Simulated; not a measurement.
# Sm3Pt3Mg3, PBE: a self-consistent calculation at fixed positions

Program: an electronic-structure code (development build), plane waves with its own PAW datasets. The cell is strained, with displaced atoms. It was generated, and needn't be a real material.

## Input

Lengths are in Å, energies in eV and positions fractional. Keys for the starting density, mixing and convergence are left out.

```yaml
crystal:
  lattice:
    - [3.711476, 6.373676, -0.030029]
    - [-3.794318, 6.421505, 0.003165]
    - [-0.018286, -0.008544, 4.115073]
  atoms:
    - { symbol: Sm, position: [0.433033, 0.607963, 0.0244], spin: 5.0 }
    - { symbol: Sm, position: [0.607768, 0.01919, 0.084728], spin: 5.0 }
    - { symbol: Sm, position: [0.995958, 0.441033, 0.969452], spin: 5.0 }
    - { symbol: Pt, position: [0.045525, 0.99024, 0.00561] }
    - { symbol: Mg, position: [0.790211, 0.214578, 0.46417] }
    - { symbol: Mg, position: [0.283199, 0.969683, 0.593315] }
    - { symbol: Mg, position: [0.978374, 0.766548, 0.526264] }
    - { symbol: Pt, position: [0.3324, 0.350726, 0.605711] }
    - { symbol: Pt, position: [0.672292, 0.649913, 0.535945] }
kpoints:
  mp_grid: { grid: [3, 3, 5], shift: [0.0, 0.0, 0.5] }
magnetization:
  spin_polarized: true
scf:
  occupations: { method: fermi_dirac, width: 0.0498 }
hamiltonian:
  pseudopotentials: { kind: paw }
  xc: pbe
basis:
  ecutwfc: 420
```

## Result

- Free energy: -68079.7974 eV per cell, -7564.4219 eV per atom (its zero depends on the PAW datasets)
- Energy extrapolated to zero smearing: -68079.6847 eV per cell
- Valence electrons: 132
- k-points at the start of the run: 23
- Spin: collinear
- Total spin moment of the cell: about 17.9 μB

Electrons near each atom are the smooth valence density's integral over a sphere (radii in Å: Sm 1.40, Pt 1.40, Mg 1.40). The spheres may overlap, only waves up to 11 Å⁻¹ are summed, and the values aren't ionic charges. The spin moments are the program's own, from other spheres that don't overlap.

| Atom | Electrons | Spin moment, μB |
|---|---|---|
| Sm 1 | 13.88 | 5.50 |
| Sm 2 | 13.81 | 5.61 |
| Sm 3 | 13.87 | 5.48 |
| Pt 4 | 17.08 | -0.01 |
| Mg 5 | 9.10 | 0.03 |
| Mg 6 | 9.26 | 0.01 |
| Mg 7 | 9.11 | 0.04 |
| Pt 8 | 16.99 | -0.06 |
| Pt 9 | 17.11 | -0.05 |

Long-wave Fourier components of the smooth valence density, as its integral over the cell times exp(-iG·r), in electrons:

| h k l | d, Å | Re | Im |
|---|---|---|---|
| 0 1 0 | 6.510 | -0.89 | 4.91 |
| 1 0 0 | 6.438 | -0.14 | 0.12 |
| 1 1 0 | 6.397 | 1.78 | -2.61 |
| 0 0 1 | 4.115 | -1.30 | 9.86 |
| 1 -1 0 | 3.753 | 15.8 | 2.54 |
| 1 2 0 | 3.729 | 28.2 | 6.70 |
| 2 1 0 | 3.688 | 11.4 | -6.52 |
| 0 1 1 | 3.487 | 9.60 | -9.26 |
| 1 0 -1 | 3.483 | -3.69 | -7.73 |
| 0 1 -1 | 3.470 | 6.99 | 7.29 |
| 1 1 -1 | 3.467 | 6.45 | 4.34 |
| 1 1 1 | 3.454 | 11.0 | -8.10 |
| 1 0 1 | 3.452 | 20.5 | -4.40 |
| 0 2 0 | 3.255 | 15.6 | -2.51 |

This state isn't known to be the ground state. An open f shell has many self-consistent states, and a run often ends in a higher one.
